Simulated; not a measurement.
# Eu2As2Ag2, PBE: a self-consistent calculation at fixed positions

Program: an electronic-structure code (development build), plane waves with its own PAW datasets. The cell matches entry 7209306 of the Crystallography Open Database, at 0.984 times its volume per atom.

## Input

Lengths are in Å, energies in eV and positions fractional. Keys for the starting density, mixing and convergence are left out.

```yaml
crystal:
  lattice:
    - [2.245702, 3.889669, 0.0]
    - [-2.245702, 3.889669, 0.0]
    - [0.0, 0.0, 8.062846]
  atoms:
    - { symbol: Eu, position: [0.0, 0.0, 0.0] }
    - { symbol: Eu, position: [0.0, 0.0, 0.5] }
    - { symbol: As, position: [0.3333, 0.3334, 0.25] }
    - { symbol: As, position: [0.6666, 0.6667, 0.75] }
    - { symbol: Ag, position: [0.3333, 0.3334, 0.75] }
    - { symbol: Ag, position: [0.6666, 0.6667, 0.25] }
kpoints:
  mp_grid: { grid: [5, 5, 3], shift: [0.0, 0.0, 0.5] }
magnetization:
  spin_polarized: false
scf:
  occupations: { method: fermi_dirac }
  lower_state_search: "off"
hamiltonian:
  pseudopotentials: { kind: paw }
  xc: pbe
basis:
  ecutwfc: 420
```

## Result

- Free energy: -42417.5217 eV per cell, -7069.5869 eV per atom (its zero depends on the PAW datasets)
- Energy extrapolated to zero smearing: -42416.6201 eV per cell
- Valence electrons: 102
- k-points at the start of the run: 18
- Spin: not polarised

Electrons near each atom are the smooth valence density's integral over a sphere (radii in Å: Eu 1.40, As 1.40, Ag 1.40). The spheres may overlap, only waves up to 11 Å⁻¹ are summed, and the values aren't ionic charges.

| Atom | Electrons |
|---|---|
| Eu 1 | 14.71 |
| Eu 2 | 14.71 |
| As 3 | 14.13 |
| As 4 | 14.13 |
| Ag 5 | 18.21 |
| Ag 6 | 18.21 |

Long-wave Fourier components of the smooth valence density, as its integral over the cell times exp(-iG·r), in electrons:

| h k l | d, Å | Re | Im |
|---|---|---|---|
| 0 0 2 | 4.031 | -29.6 | 0.00 |
| 0 1 0 | 3.890 | -3.03 | 0.01 |
| 1 0 0 | 3.890 | -3.03 | -0.01 |
| 1 1 0 | 3.890 | -3.01 | 0.00 |
| 0 1 1 | 3.503 | 4.96 | 0.00 |
| 0 1 -1 | 3.503 | -4.96 | 0.00 |
| 1 0 1 | 3.503 | 4.96 | 0.00 |
| 1 0 -1 | 3.503 | -4.96 | 0.00 |
| 1 1 1 | 3.503 | -4.96 | 0.00 |
| 1 1 -1 | 3.503 | 4.96 | 0.00 |
| 0 1 2 | 2.799 | 39.6 | -0.01 |
| 0 1 -2 | 2.799 | 39.6 | -0.01 |
| 1 0 2 | 2.799 | 39.6 | 0.01 |
| 1 0 -2 | 2.799 | 39.6 | 0.01 |

This state isn't known to be the ground state.
